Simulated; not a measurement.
# CeCu2, PBE +U with spin-orbit coupling: a self-consistent calculation at fixed positions

Program: an electronic-structure code (development build), plane waves with its own PAW datasets. The cell is a known structure type with other elements put in, at an estimated volume. It was generated, and needn't be a real material.

## Input

Lengths are in Å, energies in eV and positions fractional. Keys for the starting density, mixing and convergence are left out.

```yaml
crystal:
  lattice:
    - [0.0, 3.458249, 0.0]
    - [3.458249, 0.0, 0.0]
    - [1.729125, 1.729125, -4.313657]
  atoms:
    - { symbol: Ce, position: [0.0, 0.0, 0.0] }
    - { symbol: Cu, position: [0.327, 0.327, 0.346] }
    - { symbol: Cu, position: [0.673, 0.673, 0.654] }
kpoints:
  mp_grid: { grid: [6, 6, 4], shift: [0.5, 0.5, 0.5] }
magnetization:
  noncollinear: true
  spin_orbit: true
scf:
  occupations: { method: fermi_dirac }
hamiltonian:
  pseudopotentials: { kind: paw_fr }
  xc: pbe
  hubbard:
    projectors: all-electron-ortho-atomic
    sites: [{ species: Cu, l: d, u_eff: 6.75 }]
basis:
  ecutwfc: 420
```

## Result

- Free energy: -19830.6629 eV per cell, -6610.2210 eV per atom (its zero depends on the PAW datasets)
- Energy extrapolated to zero smearing: -19830.5661 eV per cell
- Valence electrons: 50
- k-points at the start of the run: 42
- Spin: spinor wavefunctions, with every site's spin moment under 0.01 μB

Electrons near each atom are the smooth valence density's integral over a sphere (radii in Å: Ce 1.40, Cu 1.40). The spheres may overlap, only waves up to 11 Å⁻¹ are summed, and the values aren't ionic charges.

| Atom | Electrons |
|---|---|
| Ce 1 | 9.36 |
| Cu 2 | 18.65 |
| Cu 3 | 18.65 |

Eigenvalues of the Hubbard occupation matrices (spin and orbital together):

- Cu 2 3d: 0.98 0.98 0.98 0.98 0.98 0.98 0.98 0.98 0.98 0.98
- Cu 3 3d: 0.98 0.98 0.98 0.98 0.98 0.98 0.98 0.98 0.98 0.98

Long-wave Fourier components of the smooth valence density, as the integral over the cell of the density times exp(-iG·r), in electrons:

| h k l | d, Å | Re | Im |
|---|---|---|---|
| 0 0 1 | 4.314 | -11.6 | 0.00 |
| 0 1 1 | 3.210 | -8.96 | 0.00 |
| 0 1 0 | 3.210 | -8.96 | 0.00 |
| 1 0 0 | 3.210 | -8.96 | 0.00 |
| 1 0 1 | 3.210 | -8.96 | 0.00 |
| 1 1 1 | 2.445 | 29.2 | 0.00 |
| 1 -1 0 | 2.445 | 29.2 | 0.00 |
| 0 1 2 | 2.211 | 26.6 | 0.00 |
| 0 1 -1 | 2.211 | 26.6 | 0.00 |
| 1 0 2 | 2.211 | 26.6 | 0.00 |
| 1 0 -1 | 2.211 | 26.6 | 0.00 |
| 0 0 2 | 2.157 | -6.58 | 0.00 |
| 1 1 0 | 2.127 | -11.5 | 0.00 |
| 1 1 2 | 2.127 | -11.5 | 0.00 |

A later search on this cell and these settings reached a state 1.1 meV per atom lower, so the state above isn't the ground state. An open f shell has many self-consistent states, and a run often ends in a higher one.
